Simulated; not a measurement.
# In2Tl2, PBE: a self-consistent calculation at fixed positions

Program: an electronic-structure code (development build), plane waves with its own PAW datasets. The cell is a known structure type with other elements put in, at an estimated volume. It was generated, and needn't be a real material.

## Input

Lengths are in Å, energies in eV and positions fractional. Keys for the starting density, mixing and convergence are left out.

```yaml
crystal:
  lattice:
    - [0.0, 3.80892, 3.80892]
    - [3.80892, 0.0, 3.80892]
    - [3.80892, 3.80892, 0.0]
  atoms:
    - { symbol: In, position: [0.0, 0.0, 0.0] }
    - { symbol: In, position: [0.25, 0.25, 0.25] }
    - { symbol: Tl, position: [0.5, 0.5, 0.5] }
    - { symbol: Tl, position: [0.75, 0.75, 0.75] }
kpoints:
  mp_grid: { grid: [4, 4, 4], shift: [0.0, 0.0, 0.0] }
magnetization:
  spin_polarized: false
scf:
  occupations: { method: fermi_dirac, width: 0.0585 }
  lower_state_search: "off"
hamiltonian:
  pseudopotentials: { kind: paw }
  xc: pbe
basis:
  ecutwfc: 420
```

## Result

- Free energy: -34083.4600 eV per cell, -8520.8650 eV per atom (its zero depends on the PAW datasets)
- Energy extrapolated to zero smearing: -34083.4356 eV per cell
- Valence electrons: 52
- k-points at the start of the run: 8
- Spin: not polarised

Electrons near each atom are the smooth valence density's integral over a sphere (radii in Å: In 1.40, Tl 1.40). The spheres may overlap, only waves up to 11 Å⁻¹ are summed, and the values aren't ionic charges.

| Atom | Electrons |
|---|---|
| In 1 | 11.36 |
| In 2 | 11.36 |
| Tl 3 | 11.27 |
| Tl 4 | 11.27 |

Long-wave Fourier components of the smooth valence density, as its integral over the cell times exp(-iG·r), in electrons:

| h k l | d, Å | Re | Im |
|---|---|---|---|
| 0 0 1 | 4.398 | 0.37 | -0.37 |
| 0 1 0 | 4.398 | 0.37 | -0.37 |
| 1 0 0 | 4.398 | 0.37 | -0.37 |
| 1 1 1 | 4.398 | 0.37 | 0.37 |
| 0 1 -1 | 2.693 | 25.7 | 0.00 |
| 1 0 -1 | 2.693 | 25.7 | 0.00 |
| 1 1 2 | 2.693 | 25.7 | 0.00 |
| 1 2 1 | 2.693 | 25.7 | 0.00 |
| 1 -1 0 | 2.693 | 25.7 | 0.00 |
| 2 1 1 | 2.693 | 25.7 | 0.00 |
| 0 1 2 | 2.297 | 0.83 | 0.83 |
| 0 2 1 | 2.297 | 0.83 | 0.83 |
| 1 0 2 | 2.297 | 0.83 | 0.83 |
| 1 1 -1 | 2.297 | 0.83 | -0.83 |

This state isn't known to be the ground state.
